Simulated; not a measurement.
# PdHgCl6Cs2, PBE: a self-consistent calculation at fixed positions

Program: an electronic-structure code (development build), plane waves with its own PAW datasets. The cell is a slab in vacuum. It was generated, and needn't be a real material.

## Input

Lengths are in Å, energies in eV and positions fractional. Keys for the starting density, mixing and convergence are left out.

```yaml
crystal:
  lattice:
    - [7.401796, 0.0, 0.0]
    - [3.651197, -6.454496, 0.0]
    - [0.0, 0.0, 20.20239953]
  atoms:
    - { symbol: Pd, position: [0.895478, 0.85139, 0.47345784] }
    - { symbol: Hg, position: [0.246328, 0.15424, 0.61949285] }
    - { symbol: Cl, position: [0.101137, 0.452451, 0.55623337] }
    - { symbol: Cl, position: [0.674739, 0.261358, 0.38050715] }
    - { symbol: Cs, position: [0.547083, 0.528431, 0.55142633] }
    - { symbol: Cs, position: [0.200366, 0.197279, 0.3902969] }
    - { symbol: Cl, position: [0.021725, 0.01107, 0.53857262] }
    - { symbol: Cl, position: [0.167183, 0.720279, 0.40471156] }
    - { symbol: Cl, position: [0.743686, 0.719571, 0.40280567] }
    - { symbol: Cl, position: [0.608808, 0.989262, 0.5334179] }
kpoints:
  mp_grid: { grid: [3, 3, 1], shift: [0.5, 0.0, 0.0] }
magnetization:
  spin_polarized: false
scf:
  occupations: { method: fermi_dirac }
hamiltonian:
  pseudopotentials: { kind: paw }
  xc: pbe
basis:
  ecutwfc: 420
```

## Result

- Free energy: -38613.6921 eV per cell, -3861.3692 eV per atom (its zero depends on the PAW datasets)
- Energy extrapolated to zero smearing: -38613.6017 eV per cell
- Valence electrons: 98
- k-points at the start of the run: 5
- Spin: not polarised

Electrons near each atom are the smooth valence density's integral over a sphere (radii in Å: Pd 1.40, Hg 1.40, Cl 1.28, Cs 1.40). The spheres may overlap, only waves up to 11 Å⁻¹ are summed, and the values aren't ionic charges.

| Atom | Electrons |
|---|---|
| Pd 1 | 17.49 |
| Hg 2 | 18.53 |
| Cl 3 | 6.21 |
| Cl 4 | 6.05 |
| Cs 5 | 6.67 |
| Cs 6 | 6.67 |
| Cl 7 | 6.26 |
| Cl 8 | 6.24 |
| Cl 9 | 6.19 |
| Cl 10 | 6.29 |

Long-wave Fourier components of the smooth valence density, as its integral over the cell times exp(-iG·r), in electrons:

| h k l | d, Å | Re | Im |
|---|---|---|---|
| 0 0 1 | 20.202 | -83.4 | 0.50 |
| 0 0 2 | 10.101 | 47.6 | -1.23 |
| 0 0 3 | 6.734 | -9.26 | 2.04 |
| 0 1 0 | 6.455 | 18.8 | -2.81 |
| 1 0 0 | 6.442 | 15.0 | -6.57 |
| 1 1 0 | 6.400 | -14.4 | 7.93 |
| 0 1 1 | 6.148 | -5.40 | 2.19 |
| 0 1 -1 | 6.148 | -27.1 | -6.11 |
| 1 0 1 | 6.138 | -0.40 | -0.47 |
| 1 0 -1 | 6.138 | -28.2 | 4.67 |
| 1 1 1 | 6.101 | 20.5 | -19.3 |
| 1 1 -1 | 6.101 | 0.53 | -1.05 |
| 0 1 2 | 5.439 | -7.33 | 7.79 |
| 0 1 -2 | 5.439 | 27.7 | 17.7 |

This state isn't known to be the ground state.
